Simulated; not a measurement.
# Zr2S2Ge2, Hartree-Fock: a self-consistent calculation at fixed positions

Program: an electronic-structure code (development build), plane waves with its own PAW datasets. The cell is a known structure type with other elements put in, at an estimated volume. It was generated, and needn't be a real material.

## Input

Lengths are in Å, energies in eV and positions fractional. Keys for the starting density, mixing and convergence are left out.

```yaml
crystal:
  lattice:
    - [3.627583, 0.0, 0.0]
    - [0.0, 3.627583, 0.0]
    - [0.0, 0.0, 8.095989]
  atoms:
    - { symbol: Zr, position: [0.0, 0.5, 0.263] }
    - { symbol: Zr, position: [0.5, 0.0, 0.737] }
    - { symbol: S, position: [0.0, 0.5, 0.62] }
    - { symbol: S, position: [0.5, 0.0, 0.38] }
    - { symbol: Ge, position: [0.0, 0.0, 0.0] }
    - { symbol: Ge, position: [0.5, 0.5, 0.0] }
kpoints:
  mp_grid: { grid: [3, 3, 2], shift: [0, 0, 0] }
magnetization:
  spin_polarized: false
scf:
  occupations: { method: fermi_dirac }
hamiltonian:
  pseudopotentials: { kind: paw }
  xc: hf
basis:
  ecutwfc: 420
```

## Result

The hybrid ran on the mesh above. Its free energy and density were then corrected to a 5×5×3 mesh, by adding the change that a PBE run showed between the two meshes.

- Free energy: -18568.7653 eV per cell, -3094.7942 eV per atom (its zero depends on the PAW datasets)
- Valence electrons: 64
- k-points at the start of the run: 6
- Spin: not polarised

Electrons near each atom are the smooth valence density's integral over a sphere (radii in Å: Zr 1.40, S 1.32, Ge 1.40). The spheres may overlap, only waves up to 11 Å⁻¹ are summed, and the values aren't ionic charges.

| Atom | Electrons |
|---|---|
| Zr 1 | 9.70 |
| Zr 2 | 9.70 |
| S 3 | 5.55 |
| S 4 | 5.55 |
| Ge 5 | 13.43 |
| Ge 6 | 13.43 |

Long-wave Fourier components of the smooth valence density, as its integral over the cell times exp(-iG·r), in electrons:

| h k l | d, Å | Re | Im |
|---|---|---|---|
| 0 0 1 | 8.096 | 16.8 | 0.00 |
| 0 0 2 | 4.048 | 7.73 | 0.00 |
| 0 1 1 | 3.311 | 0.00 | 8.44 |
| 0 1 -1 | 3.311 | 0.00 | -8.44 |
| 1 0 1 | 3.311 | 0.00 | -8.44 |
| 1 0 -1 | 3.311 | 0.00 | 8.44 |
| 0 1 2 | 2.701 | 0.00 | 2.88 |
| 0 1 -2 | 2.701 | 0.00 | -2.88 |
| 1 0 2 | 2.701 | 0.00 | -2.88 |
| 1 0 -2 | 2.701 | 0.00 | 2.88 |
| 0 0 3 | 2.699 | 23.0 | 0.00 |
| 1 1 0 | 2.565 | 4.50 | 0.00 |
| 1 -1 0 | 2.565 | 4.50 | 0.00 |
| 1 1 1 | 2.445 | 20.3 | 0.00 |

This state isn't known to be the ground state.
